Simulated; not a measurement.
# Se6B2Tl2, a composed functional: a self-consistent calculation at fixed positions

Program: an electronic-structure code (development build), plane waves with its own PAW datasets. The cell is strained, with displaced atoms. It was generated, and needn't be a real material.

## Input

Lengths are in Å, energies in eV and positions fractional. Keys for the starting density, mixing and convergence are left out.

```yaml
crystal:
  lattice:
    - [-2.774298, 0.205337, 6.489636]
    - [5.994806, -0.038152, -0.006785]
    - [1.572793, 6.245207, 3.41821]
  atoms:
    - { symbol: Se, position: [0.070316, 0.095599, 0.865699] }
    - { symbol: Se, position: [0.946969, 0.475274, 0.137517] }
    - { symbol: B, position: [0.715639, 0.823073, 0.056119] }
    - { symbol: B, position: [0.764121, 0.347348, 0.959617] }
    - { symbol: Se, position: [0.503392, 0.939305, 0.113109] }
    - { symbol: Se, position: [0.608299, 0.552859, 0.901124] }
    - { symbol: Se, position: [0.671937, 0.592796, 0.331801] }
    - { symbol: Se, position: [0.032849, 0.437865, 0.655593] }
    - { symbol: Tl, position: [0.139585, 0.094919, 0.342026] }
    - { symbol: Tl, position: [0.466961, 0.930442, 0.639906] }
kpoints:
  mp_grid: { grid: [2, 2, 2], shift: [0, 0, 0] }
magnetization:
  spin_polarized: false
scf:
  occupations: { method: fermi_dirac, width: 0.1421 }
hamiltonian:
  pseudopotentials: { kind: paw }
  xc:
    exchange: pbe
    correlation: pbe
    exx: { coeff: 0.23, omega: 0.236 }
basis:
  ecutwfc: 420
```

## Result

The hybrid ran on the mesh above. Its free energy and density were then corrected to a 3×4×3 mesh, by adding the change that a PBE run showed between the two meshes.

- Free energy: -56030.9775 eV per cell, -5603.0978 eV per atom (its zero depends on the PAW datasets)
- Valence electrons: 128
- k-points at the start of the run: 8
- Spin: not polarised

Electrons near each atom are the smooth valence density's integral over a sphere (radii in Å: Se 1.40, B 1.15, Tl 1.40). The spheres may overlap, only waves up to 11 Å⁻¹ are summed, and the values aren't ionic charges.

| Atom | Electrons |
|---|---|
| Se 1 | 15.06 |
| Se 2 | 14.99 |
| B 3 | 3.19 |
| B 4 | 2.84 |
| Se 5 | 15.42 |
| Se 6 | 15.17 |
| Se 7 | 15.11 |
| Se 8 | 15.03 |
| Tl 9 | 11.15 |
| Tl 10 | 11.12 |

Long-wave Fourier components of the smooth valence density, as its integral over the cell times exp(-iG·r), in electrons:

| h k l | d, Å | Re | Im |
|---|---|---|---|
| 0 0 1 | 6.154 | 18.3 | -2.74 |
| 1 0 1 | 5.874 | 7.03 | 18.4 |
| 1 0 0 | 5.601 | 4.23 | 11.7 |
| 1 -1 0 | 5.369 | 0.76 | 1.40 |
| 0 1 1 | 5.050 | 8.71 | 2.39 |
| 0 1 0 | 5.008 | -9.38 | 0.83 |
| 1 -1 1 | 4.121 | -9.48 | -0.35 |
| 1 -1 -1 | 3.974 | 13.5 | -1.06 |
| 1 1 1 | 3.561 | -0.23 | 1.96 |
| 1 0 2 | 3.560 | -15.1 | 3.06 |
| 1 0 -1 | 3.379 | -13.7 | 2.43 |
| 2 -1 1 | 3.369 | -11.4 | -5.51 |
| 0 1 2 | 3.308 | 8.04 | 1.79 |
| 2 -1 0 | 3.275 | 7.61 | 8.66 |

This state isn't known to be the ground state.
